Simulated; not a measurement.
# Pt2Si2Yb, r2SCAN: a self-consistent calculation at fixed positions

Program: an electronic-structure code (development build), plane waves with its own PAW datasets. The cell is a known structure type with other elements put in, at an estimated volume. It was generated, and needn't be a real material.

## Input

Lengths are in Å, energies in eV and positions fractional. Keys for the starting density, mixing and convergence are left out.

```yaml
crystal:
  lattice:
    - [0.0, 4.121828, 0.0]
    - [4.121828, 0.0, 0.0]
    - [2.060914, 2.060914, -4.932335]
  atoms:
    - { symbol: Pt, position: [0.75, 0.25, 0.5] }
    - { symbol: Pt, position: [0.25, 0.75, 0.5] }
    - { symbol: Si, position: [0.37, 0.37, 0.26] }
    - { symbol: Si, position: [0.63, 0.63, 0.74] }
    - { symbol: Yb, position: [0.0, 0.0, 0.0] }
kpoints:
  mp_grid: { grid: [5, 5, 4], shift: [0.5, 0.5, 0.5] }
magnetization:
  spin_polarized: false
scf:
  occupations: { method: gaussian, width: 0.0371 }
  lower_state_search: standard
hamiltonian:
  pseudopotentials: { kind: paw }
  xc: r2scan
basis:
  ecutwfc: 500
```

## Result

- Free energy: -40162.3972 eV per cell, -8032.4794 eV per atom (its zero depends on the PAW datasets)
- Energy extrapolated to zero smearing: -40162.3942 eV per cell
- Valence electrons: 68
- k-points at the start of the run: 30
- Spin: not polarised

Electrons near each atom are the smooth valence density's integral over a sphere (radii in Å: Pt 1.40, Si 1.40, Yb 1.40). The spheres may overlap, only waves up to 11 Å⁻¹ are summed, and the values aren't ionic charges.

| Atom | Electrons |
|---|---|
| Pt 1 | 17.43 |
| Pt 2 | 17.43 |
| Si 3 | 3.98 |
| Si 4 | 3.98 |
| Yb 5 | 22.04 |

Long-wave Fourier components of the smooth valence density, as its integral over the cell times exp(-iG·r), in electrons:

| h k l | d, Å | Re | Im |
|---|---|---|---|
| 0 0 1 | 4.932 | -9.49 | 0.00 |
| 0 1 0 | 3.803 | 16.1 | 0.00 |
| 0 1 1 | 3.803 | 16.1 | 0.00 |
| 1 0 0 | 3.803 | 16.1 | 0.00 |
| 1 0 1 | 3.803 | 16.1 | 0.00 |
| 1 1 1 | 2.915 | -3.14 | 0.00 |
| 1 -1 0 | 2.915 | -3.14 | 0.00 |
| 0 1 2 | 2.571 | 15.8 | 0.00 |
| 0 1 -1 | 2.571 | 15.8 | 0.00 |
| 1 0 2 | 2.571 | 15.8 | 0.00 |
| 1 0 -1 | 2.571 | 15.8 | 0.00 |
| 1 1 0 | 2.509 | 32.4 | 0.00 |
| 1 1 2 | 2.509 | 32.4 | 0.00 |
| 1 -1 1 | 2.509 | 32.4 | 0.00 |

This state isn't known to be the ground state.
